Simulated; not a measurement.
# Pd3Ti3Ge3Nb2P2Se2, r2SCAN: a self-consistent calculation at fixed positions

Program: an electronic-structure code (development build), plane waves with its own PAW datasets. The cell is a stack of two films. It was generated, and needn't be a real material.

## Input

Lengths are in Å, energies in eV and positions fractional. Keys for the starting density, mixing and convergence are left out.

```yaml
crystal:
  lattice:
    - [5.742416, 0.03291, -0.04953]
    - [0.020632, 3.656036, 0.056078]
    - [-0.112111, 0.202474, 13.152469]
  atoms:
    - { symbol: Pd, position: [0.007891, 0.940133, 0.400414] }
    - { symbol: Pd, position: [0.021408, 0.936074, 0.122883] }
    - { symbol: Pd, position: [0.385232, 0.922961, 0.264986] }
    - { symbol: Ti, position: [0.34626, 0.440986, 0.045808] }
    - { symbol: Ti, position: [0.334221, 0.440396, 0.48141] }
    - { symbol: Ti, position: [0.728038, 0.439532, 0.268855] }
    - { symbol: Ge, position: [0.640499, 0.921598, 0.442226] }
    - { symbol: Ge, position: [0.652571, 0.945321, 0.088628] }
    - { symbol: Ge, position: [0.14108, 0.441945, 0.264018] }
    - { symbol: Nb, position: [0.563038, 0.1764, 0.705578] }
    - { symbol: Nb, position: [0.064253, 0.690253, 0.91214] }
    - { symbol: P, position: [0.269162, 0.690793, 0.61904] }
    - { symbol: P, position: [0.838333, 0.696951, 0.612947] }
    - { symbol: Se, position: [0.043558, 0.182447, 0.777782] }
    - { symbol: Se, position: [0.558825, 0.696129, 0.839053] }
kpoints:
  mp_grid: { grid: [3, 5, 2], shift: [0.0, 0.0, 0.5] }
magnetization:
  spin_polarized: false
scf:
  occupations: { method: fermi_dirac }
  lower_state_search: "off"
hamiltonian:
  pseudopotentials: { kind: paw }
  xc: r2scan
basis:
  ecutwfc: 500
```

## Result

- Free energy: -62981.7433 eV per cell, -4198.7829 eV per atom (its zero depends on the PAW datasets)
- Energy extrapolated to zero smearing: -62981.5647 eV per cell
- Valence electrons: 200
- k-points at the start of the run: 15
- Spin: not polarised

Electrons near each atom are the smooth valence density's integral over a sphere (radii in Å: Pd 1.40, Ti 1.40, Ge 1.40, Nb 1.40, P 1.39, Se 1.40). The spheres may overlap, only waves up to 11 Å⁻¹ are summed, and the values aren't ionic charges.

| Atom | Electrons |
|---|---|
| Pd 1 | 17.56 |
| Pd 2 | 17.60 |
| Pd 3 | 17.66 |
| Ti 4 | 10.88 |
| Ti 5 | 11.14 |
| Ti 6 | 10.77 |
| Ge 7 | 13.34 |
| Ge 8 | 13.32 |
| Ge 9 | 13.56 |
| Nb 10 | 11.23 |
| Nb 11 | 11.26 |
| P 12 | 4.84 |
| P 13 | 4.37 |
| Se 14 | 15.19 |
| Se 15 | 15.19 |

Long-wave Fourier components of the smooth valence density, as its integral over the cell times exp(-iG·r), in electrons:

| h k l | d, Å | Re | Im |
|---|---|---|---|
| 0 0 1 | 13.146 | 3.67 | -28.4 |
| 0 0 2 | 6.573 | -22.4 | 14.8 |
| 1 0 0 | 5.742 | 2.05 | -9.67 |
| 1 0 -1 | 5.295 | 13.1 | 4.75 |
| 1 0 1 | 5.228 | -3.32 | -9.01 |
| 0 0 3 | 4.382 | -14.4 | -24.6 |
| 1 0 -2 | 4.362 | -4.77 | -2.92 |
| 1 0 2 | 4.287 | -1.07 | 7.88 |
| 0 1 0 | 3.655 | 22.6 | 17.4 |
| 0 1 1 | 3.549 | 5.35 | -5.55 |
| 1 0 -3 | 3.513 | -18.9 | 3.50 |
| 0 1 -1 | 3.493 | -13.1 | 20.1 |
| 1 0 3 | 3.454 | 15.3 | -11.0 |
| 0 0 4 | 3.287 | 7.11 | -11.5 |

This state isn't known to be the ground state.
